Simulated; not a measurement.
# K, r2SCAN: a self-consistent calculation at fixed positions

Program: an electronic-structure code (development build), plane waves with its own PAW datasets. The cell is a known structure type with other elements put in, at an estimated volume. It was generated, and needn't be a real material.

## Input

Lengths are in Å, energies in eV and positions fractional. Keys for the starting density, mixing and convergence are left out.

```yaml
crystal:
  lattice:
    - [-2.271287, 2.271287, 1.870065]
    - [2.271287, -2.271287, 1.870065]
    - [2.271287, 2.271287, -1.870065]
  atoms:
    - { symbol: K, position: [0.0, 0.0, 0.0] }
kpoints:
  mp_grid: { grid: [6, 6, 6], shift: [0.5, 0.5, 0.5] }
magnetization:
  spin_polarized: false
scf:
  occupations: { method: fermi_dirac }
  lower_state_search: "off"
hamiltonian:
  pseudopotentials: { kind: paw }
  xc: r2scan
basis:
  ecutwfc: 500
```

## Result

- Free energy: -1541.9238 eV per cell, -1541.9238 eV per atom (its zero depends on the PAW datasets)
- Energy extrapolated to zero smearing: -1541.9125 eV per cell
- Valence electrons: 9
- k-points at the start of the run: 28
- Spin: not polarised

Electrons near each atom are the smooth valence density's integral over a sphere (radii in Å: K 1.40). The spheres may overlap, only waves up to 11 Å⁻¹ are summed, and the values aren't ionic charges.

| Atom | Electrons |
|---|---|
| K 1 | 7.88 |

Long-wave Fourier components of the smooth valence density, as its integral over the cell times exp(-iG·r), in electrons:

| h k l | d, Å | Re | Im |
|---|---|---|---|
| 1 -1 0 | 3.212 | 5.26 | 0.00 |
| 0 0 1 | 3.212 | 5.26 | 0.00 |
| 0 1 0 | 2.887 | 4.84 | 0.00 |
| 0 1 -1 | 2.887 | 4.84 | 0.00 |
| 1 0 0 | 2.887 | 4.84 | 0.00 |
| 1 0 -1 | 2.887 | 4.84 | 0.00 |
| 1 -1 1 | 2.271 | 3.67 | 0.00 |
| 1 -1 -1 | 2.271 | 3.67 | 0.00 |
| 1 1 -1 | 1.870 | 2.57 | 0.00 |
| 2 -1 -1 | 1.785 | 2.31 | 0.00 |
| 0 1 1 | 1.785 | 2.31 | 0.00 |
| 0 1 -2 | 1.785 | 2.31 | 0.00 |
| 1 0 1 | 1.785 | 2.31 | 0.00 |
| 1 0 -2 | 1.785 | 2.31 | 0.00 |

This state isn't known to be the ground state.
